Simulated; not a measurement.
# In4Sb4Ca2, a composed functional: a self-consistent calculation at fixed positions

Program: an electronic-structure code (development build), plane waves with its own PAW datasets. The cell is a known structure type with other elements put in, at an estimated volume. It was generated, and needn't be a real material.

## Input

Lengths are in Å, energies in eV and positions fractional. Keys for the starting density, mixing and convergence are left out.

```yaml
crystal:
  lattice:
    - [4.319003, 0.0, 0.0]
    - [-2.159501, 3.74037, 0.0]
    - [0.0, 0.0, 18.45587]
  atoms:
    - { symbol: In, position: [0.33333, 0.66667, 0.17198] }
    - { symbol: In, position: [0.66667, 0.33333, 0.67198] }
    - { symbol: In, position: [0.33333, 0.66667, 0.32802] }
    - { symbol: In, position: [0.66667, 0.33333, 0.82802] }
    - { symbol: Sb, position: [0.33333, 0.66667, 0.60362] }
    - { symbol: Sb, position: [0.66667, 0.33333, 0.10362] }
    - { symbol: Sb, position: [0.33333, 0.66667, 0.89638] }
    - { symbol: Sb, position: [0.66667, 0.33333, 0.39638] }
    - { symbol: Ca, position: [0.0, 0.0, 0.0] }
    - { symbol: Ca, position: [0.0, 0.0, 0.5] }
kpoints:
  mp_grid: { grid: [5, 5, 1], shift: [0.0, 0.0, 0.0] }
magnetization:
  spin_polarized: false
scf:
  occupations: { method: fermi_dirac, width: 0.0846 }
  lower_state_search: "off"
hamiltonian:
  pseudopotentials: { kind: paw }
  xc: { exchange: { pbe: 0.6, b88: 0.4 }, correlation: lyp }
basis:
  ecutwfc: 420
```

## Result

- Free energy: -52007.2953 eV per cell, -5200.7295 eV per atom (its zero depends on the PAW datasets)
- Energy extrapolated to zero smearing: -52007.2843 eV per cell
- Valence electrons: 132
- k-points at the start of the run: 5
- Spin: not polarised

Electrons near each atom are the smooth valence density's integral over a sphere (radii in Å: In 1.40, Sb 1.40, Ca 1.40). The spheres may overlap, only waves up to 11 Å⁻¹ are summed, and the values aren't ionic charges.

| Atom | Electrons |
|---|---|
| In 1 | 11.54 |
| In 2 | 11.54 |
| In 3 | 11.54 |
| In 4 | 11.54 |
| Sb 5 | 13.35 |
| Sb 6 | 13.35 |
| Sb 7 | 13.35 |
| Sb 8 | 13.35 |
| Ca 9 | 8.48 |
| Ca 10 | 8.48 |

Long-wave Fourier components of the smooth valence density, as its integral over the cell times exp(-iG·r), in electrons:

| h k l | d, Å | Re | Im |
|---|---|---|---|
| 0 0 2 | 9.228 | 6.27 | 0.00 |
| 0 0 4 | 4.614 | -40.6 | 0.00 |
| 0 1 0 | 3.740 | -25.9 | 0.00 |
| 1 -1 0 | 3.740 | -25.9 | 0.00 |
| 1 0 0 | 3.740 | -25.9 | 0.00 |
| 0 1 1 | 3.666 | 5.15 | 0.00 |
| 0 1 -1 | 3.666 | -5.15 | 0.00 |
| 1 -1 1 | 3.666 | 5.15 | 0.00 |
| 1 -1 -1 | 3.666 | -5.15 | 0.00 |
| 1 0 1 | 3.666 | -5.15 | 0.00 |
| 1 0 -1 | 3.666 | 5.15 | 0.00 |
| 0 1 2 | 3.466 | 16.6 | 0.00 |
| 0 1 -2 | 3.466 | 16.6 | 0.00 |
| 1 -1 2 | 3.466 | 16.6 | 0.00 |

This state isn't known to be the ground state.
